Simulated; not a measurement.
# Ge2UCo2, PBE: a self-consistent calculation at fixed positions

Program: an electronic-structure code (development build), plane waves with its own PAW datasets. The cell matches entry 1540087 of the Crystallography Open Database, at 1.034 times its volume per atom.

## Input

Lengths are in Å, energies in eV and positions fractional. Keys for the starting density, mixing and convergence are left out.

```yaml
crystal:
  lattice:
    - [0.0, 4.05292, 0.0]
    - [4.05292, 0.0, 0.0]
    - [2.02646, 2.02646, -4.976153]
  atoms:
    - { symbol: Ge, position: [0.376, 0.376, 0.248] }
    - { symbol: Ge, position: [0.624, 0.624, 0.752] }
    - { symbol: U, position: [0.0, 0.0, 0.0] }
    - { symbol: Co, position: [0.75, 0.25, 0.5] }
    - { symbol: Co, position: [0.25, 0.75, 0.5] }
kpoints:
  mp_grid: { grid: [5, 5, 4], shift: [0.0, 0.0, 0.0] }
magnetization:
  spin_polarized: false
scf:
  occupations: { method: fermi_dirac }
  lower_state_search: "off"
hamiltonian:
  pseudopotentials: { kind: paw }
  xc: pbe
basis:
  ecutwfc: 420
```

## Result

- Free energy: -32934.2546 eV per cell, -6586.8509 eV per atom (its zero depends on the PAW datasets)
- Energy extrapolated to zero smearing: -32934.0602 eV per cell
- Valence electrons: 76
- k-points at the start of the run: 33
- Spin: not polarised

Electrons near each atom are the smooth valence density's integral over a sphere (radii in Å: Ge 1.40, U 1.40, Co 1.39). The spheres may overlap, only waves up to 11 Å⁻¹ are summed, and the values aren't ionic charges.

| Atom | Electrons |
|---|---|
| Ge 1 | 13.36 |
| Ge 2 | 13.36 |
| U 3 | 10.76 |
| Co 4 | 16.76 |
| Co 5 | 16.76 |

Long-wave Fourier components of the smooth valence density, as the integral over the cell of the density times exp(-iG·r), in electrons:

| h k l | d, Å | Re | Im |
|---|---|---|---|
| 0 0 1 | 4.976 | -20.3 | 0.00 |
| 0 1 0 | 3.754 | -8.00 | 0.00 |
| 0 1 1 | 3.754 | -8.00 | 0.00 |
| 1 0 0 | 3.754 | -8.00 | 0.00 |
| 1 0 1 | 3.754 | -8.00 | 0.00 |
| 1 1 1 | 2.866 | -0.91 | 0.00 |
| 1 -1 0 | 2.866 | -0.91 | 0.00 |
| 0 1 2 | 2.567 | 16.2 | 0.00 |
| 0 1 -1 | 2.567 | 16.2 | 0.00 |
| 1 0 2 | 2.567 | 16.2 | 0.00 |
| 1 0 -1 | 2.567 | 16.2 | 0.00 |
| 0 0 2 | 2.488 | 8.95 | 0.00 |
| 1 1 0 | 2.483 | 26.4 | 0.00 |
| 1 1 2 | 2.483 | 26.4 | 0.00 |

This state isn't known to be the ground state. Spin polarisation was switched off, and a magnetic state may lie much lower.
